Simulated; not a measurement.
# DyO6ReBa2, a composed functional: a self-consistent calculation at fixed positions

Program: an electronic-structure code (development build), plane waves with its own PAW datasets. The cell matches entry 1534224 of the Crystallography Open Database, at 1.040 times its volume per atom.

## Input

Lengths are in Å, energies in eV and positions fractional. Keys for the starting density, mixing and convergence are left out.

```yaml
crystal:
  lattice:
    - [0.0, 4.250677, 4.250677]
    - [4.250677, 0.0, 4.250677]
    - [4.250677, 4.250677, 0.0]
  atoms:
    - { symbol: Dy, position: [0.5, 0.5, 0.5] }
    - { symbol: O, position: [0.75, 0.25, 0.25] }
    - { symbol: O, position: [0.25, 0.75, 0.25] }
    - { symbol: O, position: [0.25, 0.75, 0.75] }
    - { symbol: O, position: [0.75, 0.25, 0.75] }
    - { symbol: O, position: [0.25, 0.25, 0.75] }
    - { symbol: O, position: [0.75, 0.75, 0.25] }
    - { symbol: Re, position: [0.0, 0.0, 0.0] }
    - { symbol: Ba, position: [0.25, 0.25, 0.25] }
    - { symbol: Ba, position: [0.75, 0.75, 0.75] }
kpoints:
  mp_grid: { grid: [4, 4, 4], shift: [0.0, 0.0, 0.0] }
magnetization:
  spin_polarized: false
scf:
  occupations: { method: fermi_dirac }
  lower_state_search: "off"
hamiltonian:
  pseudopotentials: { kind: paw }
  xc: { exchange: { rpw86: 0.31, slater: 0.69 }, correlation: lyp }
basis:
  ecutwfc: 420
```

## Result

- Free energy: -35998.6376 eV per cell, -3599.8638 eV per atom (its zero depends on the PAW datasets)
- Energy extrapolated to zero smearing: -35998.2785 eV per cell
- Valence electrons: 91
- k-points at the start of the run: 8
- Spin: not polarised

Electrons near each atom are the smooth valence density's integral over a sphere (radii in Å: Dy 1.40, O 0.95, Re 1.40, Ba 1.40). The spheres may overlap, only waves up to 11 Å⁻¹ are summed, and the values aren't ionic charges.

| Atom | Electrons |
|---|---|
| Dy 1 | 18.52 |
| O 2 | 5.61 |
| O 3 | 5.61 |
| O 4 | 5.61 |
| O 5 | 5.61 |
| O 6 | 5.61 |
| O 7 | 5.61 |
| Re 8 | 13.46 |
| Ba 9 | 7.33 |
| Ba 10 | 7.33 |

Long-wave Fourier components of the smooth valence density, as its integral over the cell times exp(-iG·r), in electrons:

| h k l | d, Å | Re | Im |
|---|---|---|---|
| 1 1 1 | 4.908 | -4.85 | 0.00 |
| 0 0 1 | 4.908 | -4.85 | 0.00 |
| 0 1 0 | 4.908 | -4.85 | 0.00 |
| 1 0 0 | 4.908 | -4.85 | 0.00 |
| 0 1 1 | 4.251 | 25.4 | 0.00 |
| 1 0 1 | 4.251 | 25.4 | 0.00 |
| 1 1 0 | 4.251 | 25.4 | 0.00 |
| 0 1 -1 | 3.006 | 18.5 | 0.00 |
| 1 0 -1 | 3.006 | 18.5 | 0.00 |
| 1 1 2 | 3.006 | 18.5 | 0.00 |
| 1 2 1 | 3.006 | 18.5 | 0.00 |
| 1 -1 0 | 3.006 | 18.5 | 0.00 |
| 2 1 1 | 3.006 | 18.5 | 0.00 |
| 0 1 2 | 2.563 | -4.44 | 0.00 |

This state isn't known to be the ground state.
